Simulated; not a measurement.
# HgCs2F6, a composed functional: a self-consistent calculation at fixed positions

Program: an electronic-structure code (development build), plane waves with its own PAW datasets. The cell is a known structure type with other elements put in, at an estimated volume. It was generated, and needn't be a real material.

## Input

Lengths are in Å, energies in eV and positions fractional. Keys for the starting density, mixing and convergence are left out.

```yaml
crystal:
  lattice:
    - [6.417299, 0.0, 0.0]
    - [-3.208649, 5.557548, 0.0]
    - [0.0, 0.0, 5.168544]
  atoms:
    - { symbol: Hg, position: [0.0, 0.0, 0.0] }
    - { symbol: Cs, position: [0.6667, 0.3333, 0.3072] }
    - { symbol: Cs, position: [0.3333, 0.6667, 0.6928] }
    - { symbol: F, position: [0.144, 0.856, 0.2083] }
    - { symbol: F, position: [0.144, 0.288, 0.2083] }
    - { symbol: F, position: [0.712, 0.856, 0.2083] }
    - { symbol: F, position: [0.856, 0.144, 0.7917] }
    - { symbol: F, position: [0.288, 0.144, 0.7917] }
    - { symbol: F, position: [0.856, 0.712, 0.7917] }
kpoints:
  mp_grid: { grid: [3, 3, 4], shift: [0.0, 0.0, 0.5] }
magnetization:
  spin_polarized: false
scf:
  occupations: { method: fermi_dirac }
  lower_state_search: "off"
hamiltonian:
  pseudopotentials: { kind: paw }
  xc:
    exchange: { pbe: { weight: 1.0, kappa: 0.902, mu: 0.1207 } }
    correlation: pbesol
basis:
  ecutwfc: 420
```

## Result

- Free energy: -29631.7317 eV per cell, -3292.4146 eV per atom (its zero depends on the PAW datasets)
- Energy extrapolated to zero smearing: -29631.5976 eV per cell
- Valence electrons: 80
- k-points at the start of the run: 12
- Spin: not polarised

Electrons near each atom are the smooth valence density's integral over a sphere (radii in Å: Hg 1.40, Cs 1.40, F 0.96). The spheres may overlap, only waves up to 11 Å⁻¹ are summed, and the values aren't ionic charges.

| Atom | Electrons |
|---|---|
| Hg 1 | 19.69 |
| Cs 2 | 6.68 |
| Cs 3 | 6.68 |
| F 4 | 6.70 |
| F 5 | 6.70 |
| F 6 | 6.70 |
| F 7 | 6.70 |
| F 8 | 6.70 |
| F 9 | 6.70 |

Long-wave Fourier components of the smooth valence density, as its integral over the cell times exp(-iG·r), in electrons:

| h k l | d, Å | Re | Im |
|---|---|---|---|
| 1 0 0 | 5.558 | 23.8 | 0.00 |
| 0 1 0 | 5.558 | 23.8 | 0.00 |
| 1 -1 0 | 5.558 | 23.8 | 0.00 |
| 0 0 1 | 5.168 | 22.4 | 0.00 |
| 1 0 1 | 3.785 | 19.0 | 0.00 |
| 1 0 -1 | 3.785 | 18.9 | 0.00 |
| 0 1 1 | 3.785 | 18.9 | 0.00 |
| 0 1 -1 | 3.785 | 19.0 | 0.00 |
| 1 -1 1 | 3.785 | 18.9 | 0.00 |
| 1 -1 -1 | 3.785 | 19.0 | 0.00 |
| 1 1 0 | 3.209 | 10.4 | 0.00 |
| 2 -1 0 | 3.209 | 10.4 | 0.00 |
| 1 -2 0 | 3.209 | 10.4 | 0.00 |
| 2 0 0 | 2.779 | -5.31 | 0.00 |

This state isn't known to be the ground state.
